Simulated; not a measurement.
# Eu2AlB2, PBE: a self-consistent calculation at fixed positions

Program: an electronic-structure code (development build), plane waves with its own PAW datasets. The cell is a known structure type with other elements put in, then strained and with its atoms displaced. It was generated, and needn't be a real material.

## Input

Lengths are in Å, energies in eV and positions fractional. Keys for the starting density, mixing and convergence are left out.

```yaml
crystal:
  lattice:
    - [3.688697, -0.004225, 0.004722]
    - [1.852302, -6.942244, -0.00841]
    - [-0.004616, -0.005594, -3.615648]
  atoms:
    - { symbol: Eu, position: [0.194971, 0.729055, 0.032724] }
    - { symbol: Eu, position: [0.814837, 0.293488, 0.98474] }
    - { symbol: Al, position: [0.506935, 0.967815, 0.493723] }
    - { symbol: B, position: [0.684384, 0.599355, 0.51512] }
    - { symbol: B, position: [0.314114, 0.390792, 0.553587] }
kpoints:
  mp_grid: { grid: [5, 3, 5], shift: [0.0, 0.0, 0.5] }
magnetization:
  spin_polarized: false
scf:
  occupations: { method: fermi_dirac }
  lower_state_search: "off"
hamiltonian:
  pseudopotentials: { kind: paw }
  xc: pbe
basis:
  ecutwfc: 420
```

## Result

- Free energy: -18368.6229 eV per cell, -3673.7246 eV per atom (its zero depends on the PAW datasets)
- Energy extrapolated to zero smearing: -18367.8951 eV per cell
- Valence electrons: 43
- k-points at the start of the run: 38
- Spin: not polarised

Electrons near each atom are the smooth valence density's integral over a sphere (radii in Å: Eu 1.40, Al 1.40, B 1.15). The spheres may overlap, only waves up to 11 Å⁻¹ are summed, and the values aren't ionic charges.

| Atom | Electrons |
|---|---|
| Eu 1 | 14.89 |
| Eu 2 | 14.87 |
| Al 3 | 1.93 |
| B 4 | 2.54 |
| B 5 | 2.52 |

Long-wave Fourier components of the smooth valence density, as its integral over the cell times exp(-iG·r), in electrons:

| h k l | d, Å | Re | Im |
|---|---|---|---|
| 0 1 0 | 6.940 | -8.00 | 0.76 |
| 0 0 1 | 3.616 | 17.7 | -0.47 |
| 1 1 0 | 3.567 | 16.7 | -2.10 |
| 1 0 0 | 3.563 | 5.70 | -0.23 |
| 0 2 0 | 3.470 | -18.1 | 3.28 |
| 0 1 1 | 3.211 | 0.88 | -0.55 |
| 0 1 -1 | 3.203 | -5.72 | 0.58 |
| 1 2 0 | 2.888 | -11.0 | 2.26 |
| 1 -1 0 | 2.881 | -16.3 | -0.71 |
| 1 0 -1 | 2.542 | 8.77 | 0.34 |
| 1 1 -1 | 2.541 | 12.8 | -0.35 |
| 1 1 1 | 2.537 | 14.7 | -2.26 |
| 1 0 1 | 2.534 | 4.73 | -0.51 |
| 0 2 1 | 2.507 | -15.9 | 3.05 |

This state isn't known to be the ground state.
